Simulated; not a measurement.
# VNiCu2, PBEsol with spin-orbit coupling: a self-consistent calculation at fixed positions

Program: an electronic-structure code (development build), plane waves with its own PAW datasets. The cell is a known structure type with other elements put in, at an estimated volume. It was generated, and needn't be a real material.

## Input

Lengths are in Å, energies in eV and positions fractional. Keys for the starting density, mixing and convergence are left out.

```yaml
crystal:
  lattice:
    - [3.659856, 0.0, 0.0]
    - [0.0, 3.659856, 0.0]
    - [0.0, 0.0, 3.659856]
  atoms:
    - { symbol: V, position: [0.5, 0.5, 0.0], spin: 2, spin_axis: [1.0, 0.0, 0.0] }
    - { symbol: Ni, position: [0.0, 0.0, 0.0], spin: 2, spin_axis: [1.0, 0.0, 0.0] }
    - { symbol: Cu, position: [0.0, 0.5, 0.5], spin: 1, spin_axis: [1.0, 0.0, 0.0] }
    - { symbol: Cu, position: [0.5, 0.0, 0.5], spin: 1, spin_axis: [1.0, 0.0, 0.0] }
kpoints:
  mp_grid: { grid: [5, 5, 5], shift: [0.5, 0.5, 0.5] }
magnetization:
  noncollinear: true
  spin_orbit: true
scf:
  occupations: { method: fermi_dirac, width: 0.1472 }
hamiltonian:
  pseudopotentials: { kind: paw_fr }
  xc: pbesol
basis:
  ecutwfc: 420
```

## Result

- Free energy: -21868.3835 eV per cell, -5467.0959 eV per atom (its zero depends on the PAW datasets)
- Energy extrapolated to zero smearing: -21868.2254 eV per cell
- Valence electrons: 69
- k-points at the start of the run: 27
- Spin: spinor wavefunctions
- Total spin moment of the cell: about (2.6, 0.0, 0.0) μB

Electrons near each atom are the smooth valence density's integral over a sphere (radii in Å: V 1.40, Ni 1.38, Cu 1.40). The spheres may overlap, only waves up to 11 Å⁻¹ are summed, and the values aren't ionic charges. The spin moments are the program's own, under a smooth weight round each atom that overlaps its neighbours', so an atom can show some of a neighbour's spin and they needn't add up to the total.

| Atom | Electrons | Spin moment (x, y, z), μB |
|---|---|---|
| V 1 | 12.27 | 1.56, 0.00, 0.00 |
| Ni 2 | 17.84 | 0.38, 0.00, 0.00 |
| Cu 3 | 18.92 | 0.20, 0.00, 0.00 |
| Cu 4 | 18.92 | 0.20, 0.00, 0.00 |

Long-wave Fourier components of the smooth valence density, as its integral over the cell times exp(-iG·r), in electrons:

| h k l | d, Å | Re | Im |
|---|---|---|---|
| 0 0 1 | 3.660 | -7.24 | 0.00 |
| 0 1 0 | 3.660 | 5.35 | 0.00 |
| 1 0 0 | 3.660 | 5.35 | 0.00 |
| 0 1 1 | 2.588 | 5.17 | 0.00 |
| 0 1 -1 | 2.588 | 5.17 | 0.00 |
| 1 0 1 | 2.588 | 5.17 | 0.00 |
| 1 0 -1 | 2.588 | 5.17 | 0.00 |
| 1 1 0 | 2.588 | -7.05 | 0.00 |
| 1 -1 0 | 2.588 | -7.05 | 0.00 |
| 1 1 1 | 2.113 | 40.5 | 0.00 |
| 1 1 -1 | 2.113 | 40.5 | 0.00 |
| 1 -1 1 | 2.113 | 40.5 | 0.00 |
| 1 -1 -1 | 2.113 | 40.5 | 0.00 |
| 0 0 2 | 1.830 | 35.8 | 0.00 |

This state isn't known to be the ground state.
